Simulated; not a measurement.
# F6NaTi, PBE +U: a self-consistent calculation at fixed positions

Program: an electronic-structure code (development build), plane waves with its own PAW datasets. The cell is a known structure type with other elements put in, then strained and with its atoms displaced. It was generated, and needn't be a real material.

## Input

Lengths are in Å, energies in eV and positions fractional. Keys for the starting density, mixing and convergence are left out.

```yaml
crystal:
  lattice:
    - [5.337611, 0.072009, -0.206879]
    - [-2.606444, 4.678725, 0.180639]
    - [-2.830582, 1.614237, 4.83205]
  atoms:
    - { symbol: F, position: [0.384067, 0.952131, 0.214913] }
    - { symbol: F, position: [0.037274, 0.207495, 0.209373] }
    - { symbol: F, position: [0.789693, 0.614557, 0.208718] }
    - { symbol: F, position: [0.620221, 0.047068, 0.791251] }
    - { symbol: F, position: [0.964551, 0.783623, 0.794111] }
    - { symbol: F, position: [0.212255, 0.387406, 0.792176] }
    - { symbol: Na, position: [0.998394, 0.999068, 0.999137] }
    - { symbol: Ti, position: [0.491714, 0.486779, 0.502895] }
kpoints:
  mp_grid: { grid: [4, 4, 4], shift: [0.0, 0.5, 0.5] }
magnetization:
  spin_polarized: false
scf:
  occupations: { method: fermi_dirac }
  lower_state_search: "off"
hamiltonian:
  pseudopotentials: { kind: paw }
  xc: pbe
  hubbard:
    projectors: all-electron-ortho-atomic
    sites: [{ species: Ti, l: d, u_eff: 6.6 }]
basis:
  ecutwfc: 420
```

## Result

- Free energy: -8826.8683 eV per cell, -1103.3585 eV per atom (its zero depends on the PAW datasets)
- Energy extrapolated to zero smearing: -8826.7272 eV per cell
- Valence electrons: 63
- k-points at the start of the run: 32
- Spin: not polarised

Electrons near each atom are the smooth valence density's integral over a sphere (radii in Å: F 0.96, Na 1.40, Ti 1.40). The spheres may overlap, only waves up to 11 Å⁻¹ are summed, and the values aren't ionic charges.

| Atom | Electrons |
|---|---|
| F 1 | 6.59 |
| F 2 | 6.55 |
| F 3 | 6.54 |
| F 4 | 6.61 |
| F 5 | 6.54 |
| F 6 | 6.54 |
| Na 7 | 10.40 |
| Ti 8 | 9.71 |

Eigenvalues of the Hubbard occupation matrices (for one spin):

- Ti 8 3d: 0.04 0.06 0.06 0.31 0.35

Long-wave Fourier components of the smooth valence density, as its integral over the cell times exp(-iG·r), in electrons:

| h k l | d, Å | Re | Im |
|---|---|---|---|
| 0 0 1 | 4.690 | 8.60 | 0.10 |
| 1 -1 -1 | 4.466 | 4.57 | 0.36 |
| 0 1 0 | 4.422 | 4.66 | -0.50 |
| 1 0 0 | 4.385 | 5.07 | -0.34 |
| 1 0 -1 | 4.001 | 16.5 | 0.71 |
| 0 1 1 | 3.979 | 16.3 | 0.27 |
| 1 -1 0 | 3.698 | 14.9 | -0.22 |
| 1 -1 -2 | 2.910 | 15.7 | 0.33 |
| 0 1 -1 | 2.773 | 14.0 | 1.08 |
| 1 0 1 | 2.748 | 15.0 | 0.49 |
| 1 1 0 | 2.740 | -0.69 | 1.14 |
| 1 -2 -1 | 2.672 | -2.85 | -0.28 |
| 2 -1 -1 | 2.662 | -0.94 | 0.54 |
| 1 0 -2 | 2.470 | -4.13 | -0.41 |

This state isn't known to be the ground state.
